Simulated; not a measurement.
# SBeO4, PBE: a self-consistent calculation at fixed positions

Program: an electronic-structure code (development build), plane waves with its own PAW datasets. The cell is strained, with displaced atoms. It was generated, and needn't be a real material.

## Input

Lengths are in Å, energies in eV and positions fractional. Keys for the starting density, mixing and convergence are left out.

```yaml
crystal:
  lattice:
    - [0.185567, 4.346265, -0.048305]
    - [4.483112, 0.185567, -0.102764]
    - [2.413301, 2.303032, -3.497868]
  atoms:
    - { symbol: S, position: [0.988323, 0.02087, 0.001718] }
    - { symbol: Be, position: [0.741336, 0.267408, 0.506008] }
    - { symbol: O, position: [0.383975, 0.996925, 0.738565] }
    - { symbol: O, position: [0.990207, 0.110415, 0.275784] }
    - { symbol: O, position: [0.925319, 0.25926, 0.71581] }
    - { symbol: O, position: [0.731927, 0.656394, 0.261313] }
kpoints:
  mp_grid: { grid: [5, 5, 5], shift: [0.5, 0.0, 0.0] }
magnetization:
  spin_polarized: false
scf:
  occupations: { method: fermi_dirac }
  lower_state_search: "off"
hamiltonian:
  pseudopotentials: { kind: paw }
  xc: pbe
basis:
  ecutwfc: 420
```

## Result

- Free energy: -3263.9727 eV per cell, -543.9955 eV per atom (its zero depends on the PAW datasets)
- Energy extrapolated to zero smearing: -3263.9727 eV per cell
- Valence electrons: 32
- k-points at the start of the run: 63
- Spin: not polarised

Electrons near each atom are the smooth valence density's integral over a sphere (radii in Å: S 1.32, Be 1.31, O 0.95). The spheres may overlap, only waves up to 11 Å⁻¹ are summed, and the values aren't ionic charges.

| Atom | Electrons |
|---|---|
| S 1 | 9.80 |
| Be 2 | 5.97 |
| O 3 | 5.94 |
| O 4 | 5.89 |
| O 5 | 6.18 |
| O 6 | 6.05 |

Long-wave Fourier components of the smooth valence density, as the integral over the cell of the density times exp(-iG·r), in electrons:

| h k l | d, Å | Re | Im |
|---|---|---|---|
| 0 1 1 | 3.819 | 8.25 | 5.37 |
| 1 0 1 | 3.693 | 7.90 | -4.95 |
| 0 1 0 | 3.666 | 8.59 | -4.97 |
| 1 0 0 | 3.630 | 7.88 | 5.05 |
| 0 0 1 | 3.419 | -0.43 | -0.03 |
| 1 1 1 | 3.249 | 3.03 | -0.09 |
| 1 -1 0 | 2.989 | 3.25 | 2.31 |
| 1 1 2 | 2.412 | 2.23 | 10.5 |
| 1 1 0 | 2.302 | 0.37 | -10.4 |
| 1 -1 -1 | 2.269 | 1.26 | 9.79 |
| 0 2 1 | 2.234 | -5.26 | 1.13 |
| 1 -1 1 | 2.232 | 1.29 | -10.4 |
| 2 0 1 | 2.167 | -5.85 | 1.72 |
| 0 1 2 | 2.068 | -3.80 | 2.13 |

This state isn't known to be the ground state.
